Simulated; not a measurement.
# Sb8La16, a composed functional: a self-consistent calculation at fixed positions

Program: an electronic-structure code (development build), plane waves with its own PAW datasets. The cell is disordered. It was generated, and needn't be a real material.

## Input

Lengths are in Å, energies in eV and positions fractional. Keys for the starting density, mixing and convergence are left out.

```yaml
crystal:
  lattice:
    - [10.965151, 1.072531, 1.775986]
    - [0.305219, 7.583828, -1.721514]
    - [-0.9626, -0.892955, 9.608703]
  atoms:
    - { symbol: Sb, position: [0.082149, 0.447135, 0.132665] }
    - { symbol: Sb, position: [0.025246, 0.473705, 0.411561] }
    - { symbol: Sb, position: [0.881961, 0.117983, 0.649809] }
    - { symbol: Sb, position: [0.022155, 0.084694, 0.91223] }
    - { symbol: Sb, position: [0.666879, 0.031879, 0.450523] }
    - { symbol: Sb, position: [0.134784, 0.900811, 0.558042] }
    - { symbol: Sb, position: [0.244876, 0.930235, 0.804064] }
    - { symbol: Sb, position: [0.974013, 0.821414, 0.027969] }
    - { symbol: La, position: [0.935264, 0.827472, 0.346196] }
    - { symbol: La, position: [0.878407, 0.445903, 0.929804] }
    - { symbol: La, position: [0.201472, 0.077072, 0.141442] }
    - { symbol: La, position: [0.662163, 0.599164, 0.285482] }
    - { symbol: La, position: [0.108077, 0.317216, 0.651631] }
    - { symbol: La, position: [0.423014, 0.218798, 0.628698] }
    - { symbol: La, position: [0.504951, 0.210604, 0.248179] }
    - { symbol: La, position: [0.871044, 0.21367, 0.206868] }
    - { symbol: La, position: [0.51443, 0.412556, 0.975285] }
    - { symbol: La, position: [0.230251, 0.61507, 0.941973] }
    - { symbol: La, position: [0.671967, 0.826412, 0.01799] }
    - { symbol: La, position: [0.925965, 0.751045, 0.706842] }
    - { symbol: La, position: [0.742419, 0.419223, 0.558827] }
    - { symbol: La, position: [0.28888, 0.53143, 0.475095] }
    - { symbol: La, position: [0.481787, 0.677144, 0.745952] }
    - { symbol: La, position: [0.381819, 0.852906, 0.326687] }
kpoints:
  mp_grid: { grid: [2, 3, 2], shift: [0.0, 0.5, 0.0] }
magnetization:
  spin_polarized: false
scf:
  occupations: { method: gaussian, width: 0.0168 }
  lower_state_search: "off"
hamiltonian:
  pseudopotentials: { kind: paw }
  xc: { exchange: r2scan, correlation: pbe }
basis:
  ecutwfc: 500
```

## Result

- Free energy: -152217.3932 eV per cell, -6342.3914 eV per atom (its zero depends on the PAW datasets)
- Energy extrapolated to zero smearing: -152217.3914 eV per cell
- Valence electrons: 296
- k-points at the start of the run: 8
- Spin: not polarised

Electrons near each atom are the smooth valence density's integral over a sphere (radii in Å: Sb 1.40, La 1.40). The spheres may overlap, only waves up to 11 Å⁻¹ are summed, and the values aren't ionic charges.

| Atom | Electrons |
|---|---|
| Sb 1 | 13.35 |
| Sb 2 | 13.43 |
| Sb 3 | 13.34 |
| Sb 4 | 13.46 |
| Sb 5 | 13.24 |
| Sb 6 | 13.39 |
| Sb 7 | 13.33 |
| Sb 8 | 13.45 |
| La 9 | 8.34 |
| La 10 | 8.38 |
| La 11 | 8.32 |
| La 12 | 8.30 |
| La 13 | 8.36 |
| La 14 | 8.29 |
| La 15 | 8.30 |
| La 16 | 8.36 |
| La 17 | 8.26 |
| La 18 | 8.34 |
| La 19 | 8.25 |
| La 20 | 8.38 |
| La 21 | 8.31 |
| La 22 | 8.33 |
| La 23 | 8.31 |
| La 24 | 8.25 |

Long-wave Fourier components of the smooth valence density, as its integral over the cell times exp(-iG·r), in electrons:

| h k l | d, Å | Re | Im |
|---|---|---|---|
| 1 0 0 | 11.066 | 53.5 | -8.72 |
| 0 0 1 | 9.177 | -6.89 | 3.76 |
| 1 0 1 | 7.384 | 26.4 | 1.72 |
| 0 1 0 | 7.340 | 10.8 | 2.89 |
| 0 1 -1 | 6.910 | -0.70 | -4.55 |
| 1 0 -1 | 6.782 | -1.96 | -15.1 |
| 1 1 0 | 6.483 | 16.9 | -1.51 |
| 1 1 -1 | 5.989 | -12.1 | -45.3 |
| 1 -1 0 | 5.806 | -2.58 | -2.17 |
| 1 -1 1 | 5.741 | 29.7 | 11.1 |
| 2 0 0 | 5.533 | 26.5 | -8.62 |
| 0 1 1 | 5.004 | -7.25 | 24.5 |
| 2 0 1 | 4.930 | 1.00 | -7.74 |
| 1 1 1 | 4.797 | 16.7 | 19.0 |

This state isn't known to be the ground state.
